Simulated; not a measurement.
# Fe3As3Mn3, a composed functional: a self-consistent calculation at fixed positions

Program: an electronic-structure code (development build), plane waves with its own PAW datasets. The cell is a slab in vacuum. It was generated, and needn't be a real material.

## Input

Lengths are in Å, energies in eV and positions fractional. Keys for the starting density, mixing and convergence are left out.

```yaml
crystal:
  lattice:
    - [3.508559, 0.0, 0.0]
    - [0.002834, -6.3393, 0.0]
    - [0.0, 0.0, 15.023079]
  atoms:
    - { symbol: Fe, position: [0.019511, 0.822022, 0.137892] }
    - { symbol: Fe, position: [0.073864, 0.306074, 0.31813] }
    - { symbol: Fe, position: [0.004992, 0.181602, 0.044574] }
    - { symbol: As, position: [0.060726, 0.451801, 0.164353] }
    - { symbol: As, position: [0.082019, 0.951337, 0.284393] }
    - { symbol: As, position: [0.509704, 0.946012, 0.047838] }
    - { symbol: Mn, position: [0.560552, 0.652594, 0.26076] }
    - { symbol: Mn, position: [0.537311, 0.169511, 0.206164] }
    - { symbol: Mn, position: [0.564218, 0.521848, 0.044335] }
kpoints:
  mp_grid: { grid: [5, 3, 1], shift: [0.5, 0.5, 0.0] }
magnetization:
  spin_polarized: false
scf:
  occupations: { method: cold, width: 0.015 }
  lower_state_search: "off"
hamiltonian:
  pseudopotentials: { kind: paw }
  xc:
    exchange: { pbe: { weight: 1.0, kappa: 0.691, mu: 0.1528 } }
    correlation: pbe
basis:
  ecutwfc: 420
```

## Result

- Free energy: -39443.1789 eV per cell, -4382.5754 eV per atom (its zero depends on the PAW datasets)
- Energy extrapolated to zero smearing: -39443.1785 eV per cell
- Valence electrons: 138
- k-points at the start of the run: 8
- Spin: not polarised

Electrons near each atom are the smooth valence density's integral over a sphere (radii in Å: Fe 1.40, As 1.40, Mn 1.40). The spheres may overlap, only waves up to 11 Å⁻¹ are summed, and the values aren't ionic charges.

| Atom | Electrons |
|---|---|
| Fe 1 | 16.00 |
| Fe 2 | 15.48 |
| Fe 3 | 15.72 |
| As 4 | 14.41 |
| As 5 | 14.30 |
| As 6 | 14.38 |
| Mn 7 | 14.26 |
| Mn 8 | 14.52 |
| Mn 9 | 14.16 |

Long-wave Fourier components of the smooth valence density, as its integral over the cell times exp(-iG·r), in electrons:

| h k l | d, Å | Re | Im |
|---|---|---|---|
| 0 0 1 | 15.023 | 54.4 | -95.0 |
| 0 0 2 | 7.511 | -21.3 | -38.7 |
| 0 1 0 | 6.339 | 5.56 | -8.25 |
| 0 1 1 | 5.841 | 0.17 | -1.55 |
| 0 1 -1 | 5.841 | 8.33 | 2.60 |
| 0 0 3 | 5.008 | 15.3 | -2.25 |
| 0 1 2 | 4.845 | 9.46 | -2.91 |
| 0 1 -2 | 4.845 | -3.63 | -0.36 |
| 0 1 3 | 3.930 | 5.19 | -12.5 |
| 0 1 -3 | 3.930 | 5.88 | -9.38 |
| 0 0 4 | 3.756 | 18.6 | -33.2 |
| 1 0 0 | 3.509 | 12.6 | -5.01 |
| 1 0 1 | 3.417 | -11.0 | -8.31 |
| 1 0 -1 | 3.417 | 2.74 | 18.8 |

This state isn't known to be the ground state.
